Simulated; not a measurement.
# F6TiRb2K, PBE: a self-consistent calculation at fixed positions

Program: an electronic-structure code (development build), plane waves with its own PAW datasets. The cell matches entry 1540114 of the Crystallography Open Database, at 0.988 times its volume per atom.

## Input

Lengths are in Å, energies in eV and positions fractional. Keys for the starting density, mixing and convergence are left out.

```yaml
crystal:
  lattice:
    - [0.0, 4.436367, 4.436367]
    - [4.436367, 0.0, 4.436367]
    - [4.436367, 4.436367, 0.0]
  atoms:
    - { symbol: F, position: [0.7807, 0.2193, 0.2193] }
    - { symbol: F, position: [0.2193, 0.7807, 0.2193] }
    - { symbol: F, position: [0.2193, 0.7807, 0.7807] }
    - { symbol: F, position: [0.7807, 0.2193, 0.7807] }
    - { symbol: F, position: [0.2193, 0.2193, 0.7807] }
    - { symbol: F, position: [0.7807, 0.7807, 0.2193] }
    - { symbol: Ti, position: [0.0, 0.0, 0.0] }
    - { symbol: Rb, position: [0.25, 0.25, 0.25] }
    - { symbol: Rb, position: [0.75, 0.75, 0.75] }
    - { symbol: K, position: [0.5, 0.5, 0.5] }
kpoints:
  mp_grid: { grid: [4, 4, 4], shift: [0.0, 0.0, 0.0] }
magnetization:
  spin_polarized: false
scf:
  occupations: { method: fermi_dirac }
  lower_state_search: "off"
hamiltonian:
  pseudopotentials: { kind: paw }
  xc: pbe
basis:
  ecutwfc: 420
```

## Result

- Free energy: -15435.8794 eV per cell, -1543.5879 eV per atom (its zero depends on the PAW datasets)
- Energy extrapolated to zero smearing: -15435.7466 eV per cell
- Valence electrons: 81
- k-points at the start of the run: 8
- Spin: not polarised

Electrons near each atom are the smooth valence density's integral over a sphere (radii in Å: F 0.96, Ti 1.40, Rb 1.40, K 1.40). The spheres may overlap, only waves up to 11 Å⁻¹ are summed, and the values aren't ionic charges.

| Atom | Electrons |
|---|---|
| F 1 | 6.73 |
| F 2 | 6.73 |
| F 3 | 6.73 |
| F 4 | 6.73 |
| F 5 | 6.73 |
| F 6 | 6.73 |
| Ti 7 | 11.90 |
| Rb 8 | 7.44 |
| Rb 9 | 7.44 |
| K 10 | 7.95 |

Long-wave Fourier components of the smooth valence density, as its integral over the cell times exp(-iG·r), in electrons:

| h k l | d, Å | Re | Im |
|---|---|---|---|
| 0 0 1 | 5.123 | 10.1 | 0.00 |
| 0 1 0 | 5.123 | 10.1 | 0.00 |
| 1 0 0 | 5.123 | 10.1 | 0.00 |
| 1 1 1 | 5.123 | 10.1 | 0.00 |
| 0 1 1 | 4.436 | 17.4 | 0.00 |
| 1 0 1 | 4.436 | 17.4 | 0.00 |
| 1 1 0 | 4.436 | 17.4 | 0.00 |
| 0 1 -1 | 3.137 | 11.9 | 0.00 |
| 1 0 -1 | 3.137 | 11.9 | 0.00 |
| 1 1 2 | 3.137 | 11.9 | 0.00 |
| 1 2 1 | 3.137 | 11.9 | 0.00 |
| 1 -1 0 | 3.137 | 11.9 | 0.00 |
| 2 1 1 | 3.137 | 11.9 | 0.00 |
| 0 1 2 | 2.675 | 0.37 | 0.00 |

This state isn't known to be the ground state.
